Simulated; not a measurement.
# Se4TiHf, BLYP: a self-consistent calculation at fixed positions

Program: an electronic-structure code (development build), plane waves with its own PAW datasets. The cell is a known structure type with other elements put in, then strained and with its atoms displaced. It was generated, and needn't be a real material.

## Input

Lengths are in Å, energies in eV and positions fractional. Keys for the starting density, mixing and convergence are left out.

```yaml
crystal:
  lattice:
    - [6.059566, -0.031683, 0.022076]
    - [-0.019057, 3.620717, 0.01464]
    - [0.022437, 0.024738, 6.150429]
  atoms:
    - { symbol: Se, position: [0.226169, 0.024757, 0.29169] }
    - { symbol: Se, position: [0.78452, 0.966756, 0.688644] }
    - { symbol: Ti, position: [0.997555, 0.022632, 0.010141] }
    - { symbol: Se, position: [0.214806, 0.492032, 0.837738] }
    - { symbol: Se, position: [0.767537, 0.483516, 0.181916] }
    - { symbol: Hf, position: [0.004143, 0.514474, 0.508664] }
kpoints:
  mp_grid: { grid: [3, 5, 3], shift: [0.5, 0.0, 0.5] }
magnetization:
  spin_polarized: false
scf:
  occupations: { method: fermi_dirac }
  lower_state_search: "off"
hamiltonian:
  pseudopotentials: { kind: paw }
  xc: blyp
basis:
  ecutwfc: 420
```

## Result

- Free energy: -40176.4796 eV per cell, -6696.0799 eV per atom (its zero depends on the PAW datasets)
- Energy extrapolated to zero smearing: -40176.4709 eV per cell
- Valence electrons: 102
- k-points at the start of the run: 23
- Spin: not polarised

Electrons near each atom are the smooth valence density's integral over a sphere (radii in Å: Se 1.40, Ti 1.40, Hf 1.40). The spheres may overlap, only waves up to 11 Å⁻¹ are summed, and the values aren't ionic charges.

| Atom | Electrons |
|---|---|
| Se 1 | 15.38 |
| Se 2 | 15.41 |
| Ti 3 | 11.45 |
| Se 4 | 15.36 |
| Se 5 | 15.27 |
| Hf 6 | 24.39 |

Long-wave Fourier components of the smooth valence density, as its integral over the cell times exp(-iG·r), in electrons:

| h k l | d, Å | Re | Im |
|---|---|---|---|
| 0 0 1 | 6.150 | -8.39 | -0.81 |
| 1 0 0 | 6.059 | 43.3 | -0.33 |
| 1 0 1 | 4.332 | -12.8 | 0.33 |
| 1 0 -1 | 4.301 | -9.64 | -4.49 |
| 0 1 0 | 3.620 | -11.4 | -0.67 |
| 0 1 1 | 3.131 | 3.07 | -5.31 |
| 1 -1 0 | 3.123 | -6.65 | -0.37 |
| 0 1 -1 | 3.109 | 12.2 | -2.52 |
| 1 1 0 | 3.094 | -13.3 | 0.68 |
| 0 0 2 | 3.075 | -5.03 | -3.55 |
| 2 0 0 | 3.030 | -16.2 | -1.62 |
| 1 -1 -1 | 2.788 | 55.2 | 2.19 |
| 1 -1 1 | 2.781 | -17.3 | 2.46 |
| 1 1 1 | 2.776 | -16.2 | -6.63 |

This state isn't known to be the ground state.
